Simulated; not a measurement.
# TiRu, a composed functional: a self-consistent calculation at fixed positions

Program: an electronic-structure code (development build), plane waves with its own PAW datasets. The cell is strained, with displaced atoms. It was generated, and needn't be a real material.

## Input

Lengths are in Å, energies in eV and positions fractional. Keys for the starting density, mixing and convergence are left out.

```yaml
crystal:
  lattice:
    - [3.098457, 2.9e-05, -0.003178]
    - [2.9e-05, 3.085888, 0.02516]
    - [-0.003178, 0.02516, 3.083139]
  atoms:
    - { symbol: Ti, position: [0.521471, 0.502173, 0.496131] }
    - { symbol: Ru, position: [0.003427, 0.010966, 0.030457] }
kpoints:
  mp_grid: { grid: [6, 6, 6], shift: [0.0, 0.0, 0.0] }
magnetization:
  spin_polarized: false
scf:
  occupations: { method: cold, width: 0.0454 }
  lower_state_search: "off"
hamiltonian:
  pseudopotentials: { kind: paw }
  xc: { exchange: pbe, correlation: pbe }
basis:
  ecutwfc: 420
```

## Result

- Free energy: -8379.7823 eV per cell, -4189.8912 eV per atom (its zero depends on the PAW datasets)
- Energy extrapolated to zero smearing: -8379.7821 eV per cell
- Valence electrons: 28
- k-points at the start of the run: 112
- Spin: not polarised

Electrons near each atom are the smooth valence density's integral over a sphere (radii in Å: Ti 1.40, Ru 1.40). The spheres may overlap, only waves up to 11 Å⁻¹ are summed, and the values aren't ionic charges.

| Atom | Electrons |
|---|---|
| Ti 1 | 11.20 |
| Ru 2 | 15.29 |

Long-wave Fourier components of the smooth valence density, as its integral over the cell times exp(-iG·r), in electrons:

| h k l | d, Å | Re | Im |
|---|---|---|---|
| 1 0 0 | 3.099 | 2.54 | 0.80 |
| 0 1 0 | 3.086 | 2.43 | -0.58 |
| 0 0 1 | 3.083 | 2.27 | -2.08 |
| 0 1 1 | 2.199 | 11.8 | -1.66 |
| 1 0 -1 | 2.188 | 11.8 | 0.27 |
| 1 1 0 | 2.186 | 11.8 | -1.38 |
| 1 -1 0 | 2.186 | 11.9 | -0.33 |
| 1 0 1 | 2.183 | 11.7 | -1.98 |
| 0 1 -1 | 2.163 | 11.7 | 0.59 |
| 1 -1 -1 | 1.794 | 0.48 | 1.70 |
| 1 1 1 | 1.792 | 0.41 | -0.79 |
| 1 1 -1 | 1.775 | 0.57 | 1.15 |
| 1 -1 1 | 1.772 | 0.50 | -0.26 |
| 2 0 0 | 1.549 | 6.39 | -0.99 |

This state isn't known to be the ground state.
